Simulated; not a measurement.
# CuSmC2, PBE: a self-consistent calculation at fixed positions

Program: an electronic-structure code (development build), plane waves with its own PAW datasets. The cell is a known structure type with other elements put in, then strained and with its atoms displaced. It was generated, and needn't be a real material.

## Input

Lengths are in Å, energies in eV and positions fractional. Keys for the starting density, mixing and convergence are left out.

```yaml
crystal:
  lattice:
    - [1.720652, 3.125651, -0.072656]
    - [-1.81367, 3.179355, -0.004641]
    - [-0.074795, -2.171089, 5.533284]
  atoms:
    - { symbol: Cu, position: [0.031932, 0.964163, 0.99717] }
    - { symbol: Sm, position: [0.519995, 0.500859, 0.52301] }
    - { symbol: C, position: [0.105442, 0.114992, 0.317268] }
    - { symbol: C, position: [0.868664, 0.900388, 0.679974] }
kpoints:
  mp_grid: { grid: [6, 6, 3], shift: [0.0, 0.5, 0.0] }
magnetization:
  spin_polarized: false
scf:
  occupations: { method: cold, width: 0.014 }
  lower_state_search: "off"
hamiltonian:
  pseudopotentials: { kind: paw }
  xc: pbe
basis:
  ecutwfc: 420
```

## Result

- Free energy: -15363.2045 eV per cell, -3840.8011 eV per atom (its zero depends on the PAW datasets)
- Energy extrapolated to zero smearing: -15363.2043 eV per cell
- Valence electrons: 43
- k-points at the start of the run: 54
- Spin: not polarised

Electrons near each atom are the smooth valence density's integral over a sphere (radii in Å: Cu 1.40, Sm 1.40, C 1.06). The spheres may overlap, only waves up to 11 Å⁻¹ are summed, and the values aren't ionic charges.

| Atom | Electrons |
|---|---|
| Cu 1 | 19.19 |
| Sm 2 | 14.19 |
| C 3 | 3.73 |
| C 4 | 3.93 |

Long-wave Fourier components of the smooth valence density, as its integral over the cell times exp(-iG·r), in electrons:

| h k l | d, Å | Re | Im |
|---|---|---|---|
| 0 0 1 | 5.503 | 1.61 | 2.14 |
| 1 1 -1 | 3.110 | 9.94 | 0.07 |
| 0 1 0 | 3.079 | 9.29 | 3.14 |
| 1 0 0 | 2.966 | 9.14 | -1.48 |
| 1 1 0 | 2.919 | 23.2 | -0.68 |
| 0 1 -1 | 2.899 | 23.2 | 3.99 |
| 1 0 -1 | 2.897 | 23.6 | -2.86 |
| 0 0 2 | 2.752 | 18.8 | -1.86 |
| 1 1 -2 | 2.536 | 17.1 | 0.90 |
| 0 1 1 | 2.516 | 16.5 | 2.28 |
| 1 0 1 | 2.396 | 15.8 | -4.39 |
| 1 0 -2 | 2.290 | 2.81 | -4.15 |
| 1 1 1 | 2.251 | 3.51 | 2.06 |
| 0 1 -2 | 2.244 | 3.26 | 0.79 |

This state isn't known to be the ground state.
